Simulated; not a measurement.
# Yb2O4H4Er2, a composed functional: a self-consistent calculation at fixed positions

Program: an electronic-structure code (development build), plane waves with its own PAW datasets. The cell is disordered. It was generated, and needn't be a real material.

## Input

Lengths are in Å, energies in eV and positions fractional. Keys for the starting density, mixing and convergence are left out.

```yaml
crystal:
  lattice:
    - [5.567413, -0.429222, 0.095429]
    - [0.650774, 5.115707, 0.837351]
    - [0.417765, 0.333158, 5.452141]
  atoms:
    - { symbol: Yb, position: [0.705722, 0.581037, 0.775192] }
    - { symbol: Yb, position: [0.170293, 0.634245, 0.063105] }
    - { symbol: O, position: [0.761998, 0.079791, 0.969061] }
    - { symbol: O, position: [0.118768, 0.075669, 0.158485] }
    - { symbol: H, position: [0.690741, 0.013236, 0.739687] }
    - { symbol: H, position: [0.969414, 0.265281, 0.989859] }
    - { symbol: Er, position: [0.07257, 0.126131, 0.615631] }
    - { symbol: Er, position: [0.58947, 0.284873, 0.348528] }
    - { symbol: O, position: [0.551226, 0.86129, 0.234126] }
    - { symbol: O, position: [0.160062, 0.701824, 0.491521] }
    - { symbol: H, position: [0.814439, 0.826365, 0.230354] }
    - { symbol: H, position: [0.491756, 0.89561, 0.925933] }
kpoints:
  mp_grid: { grid: [3, 4, 4], shift: [0.5, 0.0, 0.0] }
magnetization:
  spin_polarized: false
scf:
  occupations: { method: cold, width: 0.0114 }
  lower_state_search: "off"
hamiltonian:
  pseudopotentials: { kind: paw }
  xc: { exchange: { rpw86: 0.44, rpbe: 0.56 }, correlation: pbe }
basis:
  ecutwfc: 420
```

## Result

- Free energy: -54249.8748 eV per cell, -4520.8229 eV per atom (its zero depends on the PAW datasets)
- Energy extrapolated to zero smearing: -54249.8745 eV per cell
- Valence electrons: 120
- k-points at the start of the run: 26
- Spin: not polarised

Electrons near each atom are the smooth valence density's integral over a sphere (radii in Å: Yb 1.40, O 0.95, H 0.66, Er 1.40). The spheres may overlap, only waves up to 11 Å⁻¹ are summed, and the values aren't ionic charges.

| Atom | Electrons |
|---|---|
| Yb 1 | 22.12 |
| Yb 2 | 22.09 |
| O 3 | 5.56 |
| O 4 | 5.49 |
| H 5 | 0.63 |
| H 6 | 0.60 |
| Er 7 | 20.07 |
| Er 8 | 20.07 |
| O 9 | 5.46 |
| O 10 | 5.46 |
| H 11 | 0.51 |
| H 12 | 0.58 |

Long-wave Fourier components of the smooth valence density, as its integral over the cell times exp(-iG·r), in electrons:

| h k l | d, Å | Re | Im |
|---|---|---|---|
| 1 0 0 | 5.560 | 7.49 | 4.00 |
| 0 0 1 | 5.317 | 2.53 | 0.80 |
| 0 1 0 | 5.083 | -9.11 | -1.22 |
| 0 1 1 | 4.173 | -18.1 | 19.1 |
| 1 0 1 | 4.003 | -11.0 | 9.47 |
| 1 1 0 | 3.814 | 21.2 | -3.98 |
| 1 0 -1 | 3.700 | 17.9 | -17.7 |
| 1 -1 0 | 3.692 | 0.44 | -10.4 |
| 1 1 1 | 3.489 | 30.0 | 4.62 |
| 0 1 -1 | 3.320 | -5.37 | 28.0 |
| 1 -1 -1 | 3.204 | -16.6 | -16.4 |
| 1 -1 1 | 2.886 | -16.0 | 38.1 |
| 1 1 -1 | 2.816 | -37.0 | 20.3 |
| 2 0 0 | 2.780 | -9.20 | -54.6 |

This state isn't known to be the ground state.
